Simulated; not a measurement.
# V2Ni4, PBE: a self-consistent calculation at fixed positions

Program: an electronic-structure code (development build), plane waves with its own PAW datasets. The cell is strained, with displaced atoms. It was generated, and needn't be a real material.

## Input

Lengths are in Å, energies in eV and positions fractional. Keys for the starting density, mixing and convergence are left out.

```yaml
crystal:
  lattice:
    - [2.663106, -0.006315, 3.665016]
    - [2.628078, 0.005821, -3.639759]
    - [1.31367, 3.931835, -1.826412]
  atoms:
    - { symbol: V, position: [0.995211, 0.041287, 0.906771] }
    - { symbol: V, position: [0.443974, 0.435312, 0.012125] }
    - { symbol: Ni, position: [0.460941, 0.161957, 0.630337] }
    - { symbol: Ni, position: [0.022696, 0.682494, 0.63808] }
    - { symbol: Ni, position: [0.942662, 0.309575, 0.348176] }
    - { symbol: Ni, position: [0.534026, 0.907156, 0.323795] }
kpoints:
  mp_grid: { grid: [4, 5, 5], shift: [0.5, 0.0, 0.5] }
magnetization:
  spin_polarized: false
scf:
  occupations: { method: gaussian, width: 0.0376 }
  lower_state_search: "off"
hamiltonian:
  pseudopotentials: { kind: paw }
  xc: pbe
basis:
  ecutwfc: 420
```

## Result

- Free energy: -29183.2496 eV per cell, -4863.8749 eV per atom (its zero depends on the PAW datasets)
- Energy extrapolated to zero smearing: -29183.2474 eV per cell
- Valence electrons: 98
- k-points at the start of the run: 50
- Spin: not polarised

Electrons near each atom are the smooth valence density's integral over a sphere (radii in Å: V 1.40, Ni 1.38). The spheres may overlap, only waves up to 11 Å⁻¹ are summed, and the values aren't ionic charges.

| Atom | Electrons |
|---|---|
| V 1 | 12.46 |
| V 2 | 12.44 |
| Ni 3 | 17.95 |
| Ni 4 | 17.82 |
| Ni 5 | 18.05 |
| Ni 6 | 17.98 |

Long-wave Fourier components of the smooth valence density, as the integral over the cell of the density times exp(-iG·r), in electrons:

| h k l | d, Å | Re | Im |
|---|---|---|---|
| 1 0 0 | 4.305 | 0.29 | -0.47 |
| 0 0 1 | 3.929 | -17.7 | 1.43 |
| 0 1 1 | 3.752 | -8.87 | -1.47 |
| 0 1 0 | 3.746 | 9.18 | -11.1 |
| 1 -1 -1 | 3.316 | -1.48 | -3.76 |
| 1 -1 0 | 3.308 | -14.0 | -2.78 |
| 1 0 -1 | 2.905 | -11.8 | -10.4 |
| 1 0 1 | 2.899 | 7.95 | 4.05 |
| 1 1 0 | 2.507 | -11.8 | 6.98 |
| 1 1 1 | 2.507 | -3.64 | 3.94 |
| 0 1 2 | 2.234 | -0.69 | 4.41 |
| 0 1 -1 | 2.230 | -0.44 | -0.23 |
| 1 -2 -1 | 2.204 | 2.62 | -3.90 |
| 2 0 0 | 2.152 | 49.5 | 9.14 |

This state isn't known to be the ground state. Spin polarisation was switched off, and a magnetic state may lie much lower.
